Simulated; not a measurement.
# N2CCl2Sr2, PBE: a self-consistent calculation at fixed positions

Program: an electronic-structure code (development build), plane waves with its own PAW datasets. The cell is a slab in vacuum. It was generated, and needn't be a real material.

## Input

Lengths are in Å, energies in eV and positions fractional. Keys for the starting density, mixing and convergence are left out.

```yaml
crystal:
  lattice:
    - [7.906868, 0.0, 0.0]
    - [-0.838, -7.266763, 0.0]
    - [0.0, 0.0, 16.84313382]
  atoms:
    - { symbol: "N", position: [0.903161, 0.569576, 0.47286675] }
    - { symbol: "N", position: [0.498874, 0.476125, 0.51882512] }
    - { symbol: C, position: [0.416398, 0.546621, 0.57298125] }
    - { symbol: Cl, position: [0.295388, 0.855394, 0.4350457] }
    - { symbol: Cl, position: [0.108181, 0.184239, 0.55644822] }
    - { symbol: Sr, position: [0.760961, 0.31044, 0.5658392] }
    - { symbol: Sr, position: [0.640355, 0.727605, 0.42701875] }
kpoints:
  mp_grid: { grid: [3, 3, 1], shift: [0.5, 0.5, 0.0] }
magnetization:
  spin_polarized: false
scf:
  occupations: { method: fermi_dirac }
hamiltonian:
  pseudopotentials: { kind: paw }
  xc: pbe
basis:
  ecutwfc: 420
efield:
  axis: 3
  dipole_correction: true
```

## Result

- Free energy: -10265.0913 eV per cell, -1466.4416 eV per atom (its zero depends on the PAW datasets)
- Energy extrapolated to zero smearing: -10264.9107 eV per cell
- Valence electrons: 48
- k-points at the start of the run: 5
- Spin: not polarised

Electrons near each atom are the smooth valence density's integral over a sphere (radii in Å: N 1.02, C 1.06, Cl 1.28, Sr 1.40). The spheres may overlap, only waves up to 11 Å⁻¹ are summed, and the values aren't ionic charges.

| Atom | Electrons |
|---|---|
| N 1 | 4.30 |
| N 2 | 5.15 |
| C 3 | 4.06 |
| Cl 4 | 6.10 |
| Cl 5 | 6.10 |
| Sr 6 | 7.95 |
| Sr 7 | 7.96 |

Long-wave Fourier components of the smooth valence density, as the integral over the cell of the density times exp(-iG·r), in electrons:

| h k l | d, Å | Re | Im |
|---|---|---|---|
| 0 0 1 | 16.843 | -43.7 | 0.78 |
| 0 0 2 | 8.422 | 32.4 | -1.46 |
| 1 0 0 | 7.855 | -5.25 | 4.57 |
| 0 1 0 | 7.267 | -10.4 | 2.18 |
| 1 0 1 | 7.119 | 4.35 | -1.98 |
| 1 0 -1 | 7.119 | 4.78 | -6.53 |
| 0 1 1 | 6.672 | 20.1 | -4.44 |
| 0 1 -1 | 6.672 | -0.26 | 0.94 |
| 1 0 2 | 5.744 | -2.44 | -0.38 |
| 1 0 -2 | 5.744 | -3.16 | 7.07 |
| 1 -1 0 | 5.668 | 3.56 | -0.12 |
| 0 0 3 | 5.614 | -17.8 | 1.95 |
| 0 1 2 | 5.502 | -26.3 | 5.17 |
| 0 1 -2 | 5.502 | 8.87 | -3.83 |

This state isn't known to be the ground state.
